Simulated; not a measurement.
# Se10Mn10, r2SCAN +U: a self-consistent calculation at fixed positions

Program: an electronic-structure code (development build), plane waves with its own PAW datasets. The cell is a slab in vacuum. It was generated, and needn't be a real material.

## Input

Lengths are in Å, energies in eV and positions fractional. Keys for the starting density, mixing and convergence are left out.

```yaml
crystal:
  lattice:
    - [3.883228, 0.0, 0.0]
    - [0.100419, 3.839468, 0.0]
    - [0.0, 0.0, 38.78972]
  atoms:
    - { symbol: Se, position: [0.773629, 0.224094, 0.039934] }
    - { symbol: Se, position: [0.314716, 0.700763, 0.108428] }
    - { symbol: Se, position: [0.737581, 0.278127, 0.180975] }
    - { symbol: Se, position: [0.270136, 0.675196, 0.243536] }
    - { symbol: Se, position: [0.739155, 0.237846, 0.314895] }
    - { symbol: Se, position: [0.352483, 0.731187, 0.385326] }
    - { symbol: Se, position: [0.810478, 0.211749, 0.453413] }
    - { symbol: Se, position: [0.302358, 0.722326, 0.525456] }
    - { symbol: Se, position: [0.83627, 0.234012, 0.59698] }
    - { symbol: Se, position: [0.27003, 0.683514, 0.662191] }
    - { symbol: Mn, position: [0.246935, 0.70294, 0.036923], spin: 4.5 }
    - { symbol: Mn, position: [0.708654, 0.261371, 0.103212], spin: 4.5 }
    - { symbol: Mn, position: [0.269842, 0.742382, 0.174056], spin: 4.5 }
    - { symbol: Mn, position: [0.765223, 0.180857, 0.235238], spin: 4.5 }
    - { symbol: Mn, position: [0.220219, 0.740538, 0.312136], spin: 4.5 }
    - { symbol: Mn, position: [0.812958, 0.227821, 0.382785], spin: 4.5 }
    - { symbol: Mn, position: [0.276597, 0.693989, 0.458711], spin: 4.5 }
    - { symbol: Mn, position: [0.77219, 0.227202, 0.521636], spin: 4.5 }
    - { symbol: Mn, position: [0.316955, 0.676866, 0.592018], spin: 4.5 }
    - { symbol: Mn, position: [0.804522, 0.191427, 0.663637], spin: 4.5 }
kpoints:
  mp_grid: { grid: [5, 5, 1], shift: [0.0, 0.5, 0.0] }
magnetization:
  spin_polarized: true
scf:
  occupations: { method: fermi_dirac, width: 0.0219 }
hamiltonian:
  pseudopotentials: { kind: paw }
  xc: r2scan
  hubbard:
    projectors: all-electron-ortho-atomic
    sites: [{ species: Mn, l: d, u: 3.07, j: 0.9 }]
basis:
  ecutwfc: 500
```

## Result

- Free energy: -93831.8263 eV per cell, -4691.5913 eV per atom (its zero depends on the PAW datasets)
- Energy extrapolated to zero smearing: -93831.8254 eV per cell
- Valence electrons: 310
- k-points at the start of the run: 13
- Spin: collinear

Electrons near each atom are the smooth valence density's integral over a sphere (radii in Å: Se 1.40, Mn 1.40). The spheres may overlap, only waves up to 11 Å⁻¹ are summed, and the values aren't ionic charges. The spin moments are the program's own, from other spheres that don't overlap.

| Atom | Electrons | Spin moment, μB |
|---|---|---|
| Se 1 | 15.21 | 0.02 |
| Se 2 | 15.36 | -0.02 |
| Se 3 | 15.47 | 0.04 |
| Se 4 | 15.22 | 0.09 |
| Se 5 | 15.20 | -0.01 |
| Se 6 | 15.19 | 0.03 |
| Se 7 | 15.23 | 0.05 |
| Se 8 | 15.28 | -0.01 |
| Se 9 | 15.24 | 0.06 |
| Se 10 | 15.15 | 0.04 |
| Mn 11 | 13.73 | 4.57 |
| Mn 12 | 14.08 | -4.16 |
| Mn 13 | 13.89 | 4.43 |
| Mn 14 | 14.18 | 4.05 |
| Mn 15 | 13.77 | -4.50 |
| Mn 16 | 13.84 | 4.48 |
| Mn 17 | 13.83 | 4.49 |
| Mn 18 | 13.81 | -4.47 |
| Mn 19 | 13.89 | 4.46 |
| Mn 20 | 13.79 | 4.49 |

Long-wave Fourier components of the smooth valence density, as its integral over the cell times exp(-iG·r), in electrons:

| h k l | d, Å | Re | Im |
|---|---|---|---|
| 0 0 1 | 38.790 | -67.2 | -94.3 |
| 0 0 2 | 19.395 | 20.1 | -68.3 |
| 0 0 3 | 12.930 | 9.16 | -3.09 |
| 0 0 4 | 9.697 | -18.7 | -11.1 |
| 0 0 5 | 7.758 | 2.56 | -35.1 |
| 0 0 6 | 6.465 | 13.4 | -14.5 |
| 0 0 7 | 5.541 | -23.8 | -7.18 |
| 0 0 8 | 4.849 | -10.9 | -14.8 |
| 0 0 9 | 4.310 | 13.7 | -9.00 |
| 1 0 0 | 3.882 | -6.26 | 0.91 |
| 0 0 10 | 3.879 | 4.28 | -3.18 |
| 1 0 1 | 3.863 | -2.71 | 11.3 |
| 1 0 -1 | 3.863 | -9.57 | -8.16 |
| 0 1 0 | 3.840 | -15.6 | -2.87 |

This state isn't known to be the ground state.
